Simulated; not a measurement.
# ReF12K4, PBE: a self-consistent calculation at fixed positions

Program: an electronic-structure code (development build), plane waves with its own PAW datasets. The cell is a crystal's, with a point defect. It was generated, and needn't be a real material.

## Input

Lengths are in Å, energies in eV and positions fractional. Keys for the starting density, mixing and convergence are left out.

```yaml
crystal:
  lattice:
    - [2.964138, 5.07277, 0.025795]
    - [-2.924494, 5.073091, 4.616223]
    - [2.959321, -5.046779, 4.609328]
  atoms:
    - { symbol: Re, position: [0.004026, 0.497405, 0.521426] }
    - { symbol: F, position: [0.346157, 0.054511, 0.178715] }
    - { symbol: F, position: [0.379053, 0.477792, 0.690524] }
    - { symbol: F, position: [0.795232, 0.749568, 0.446415] }
    - { symbol: F, position: [0.822287, 0.27525, 0.957967] }
    - { symbol: F, position: [0.811481, 0.043458, 0.186087] }
    - { symbol: F, position: [0.854714, 0.567215, 0.690266] }
    - { symbol: F, position: [0.159403, 0.472535, 0.294833] }
    - { symbol: F, position: [0.147468, 0.959476, 0.772099] }
    - { symbol: F, position: [0.17235, 0.692809, 0.04747] }
    - { symbol: F, position: [0.217069, 0.218689, 0.580424] }
    - { symbol: F, position: [0.685517, 0.451528, 0.305068] }
    - { symbol: F, position: [0.731432, 0.956805, 0.822371] }
    - { symbol: K, position: [0.354648, 0.82181, 0.477241] }
    - { symbol: K, position: [0.336732, 0.320498, 0.944606] }
    - { symbol: K, position: [0.674099, 0.672968, 0.003106] }
    - { symbol: K, position: [0.684698, 0.166679, 0.534296] }
kpoints:
  mp_grid: { grid: [4, 3, 3], shift: [0.5, 0.5, 0.5] }
magnetization:
  spin_polarized: false
scf:
  occupations: { method: fermi_dirac }
  lower_state_search: "off"
hamiltonian:
  pseudopotentials: { kind: paw }
  xc: pbe
basis:
  ecutwfc: 420
```

## Result

- Free energy: -26716.1532 eV per cell, -1571.5384 eV per atom (its zero depends on the PAW datasets)
- Energy extrapolated to zero smearing: -26715.7298 eV per cell
- Valence electrons: 135
- k-points at the start of the run: 18
- Spin: not polarised

Electrons near each atom are the smooth valence density's integral over a sphere (radii in Å: Re 1.40, F 0.96, K 1.40). The spheres may overlap, only waves up to 11 Å⁻¹ are summed, and the values aren't ionic charges.

| Atom | Electrons |
|---|---|
| Re 1 | 14.45 |
| F 2 | 6.47 |
| F 3 | 6.67 |
| F 4 | 6.73 |
| F 5 | 6.49 |
| F 6 | 6.46 |
| F 7 | 6.87 |
| F 8 | 6.60 |
| F 9 | 6.51 |
| F 10 | 6.53 |
| F 11 | 6.67 |
| F 12 | 6.62 |
| F 13 | 6.47 |
| K 14 | 7.83 |
| K 15 | 7.86 |
| K 16 | 7.81 |
| K 17 | 7.83 |

Long-wave Fourier components of the smooth valence density, as its integral over the cell times exp(-iG·r), in electrons:

| h k l | d, Å | Re | Im |
|---|---|---|---|
| 0 0 1 | 6.850 | -11.2 | 5.59 |
| 0 1 0 | 6.825 | -14.1 | -2.31 |
| 1 0 0 | 5.112 | 8.66 | 3.63 |
| 0 1 -1 | 5.093 | 9.68 | -1.14 |
| 1 1 -1 | 5.066 | 18.2 | 4.23 |
| 1 1 0 | 4.975 | -14.6 | 5.25 |
| 1 0 -1 | 4.936 | -10.0 | -1.49 |
| 0 1 1 | 4.613 | 13.1 | -0.90 |
| 1 0 1 | 3.578 | -4.82 | 3.63 |
| 1 -1 0 | 3.557 | -5.12 | -1.17 |
| 1 2 -1 | 3.540 | -17.4 | -5.03 |
| 1 1 -2 | 3.532 | -10.5 | -6.53 |
| 1 1 1 | 3.441 | 13.0 | 3.47 |
| 0 0 2 | 3.425 | 12.0 | -4.97 |

This state isn't known to be the ground state.
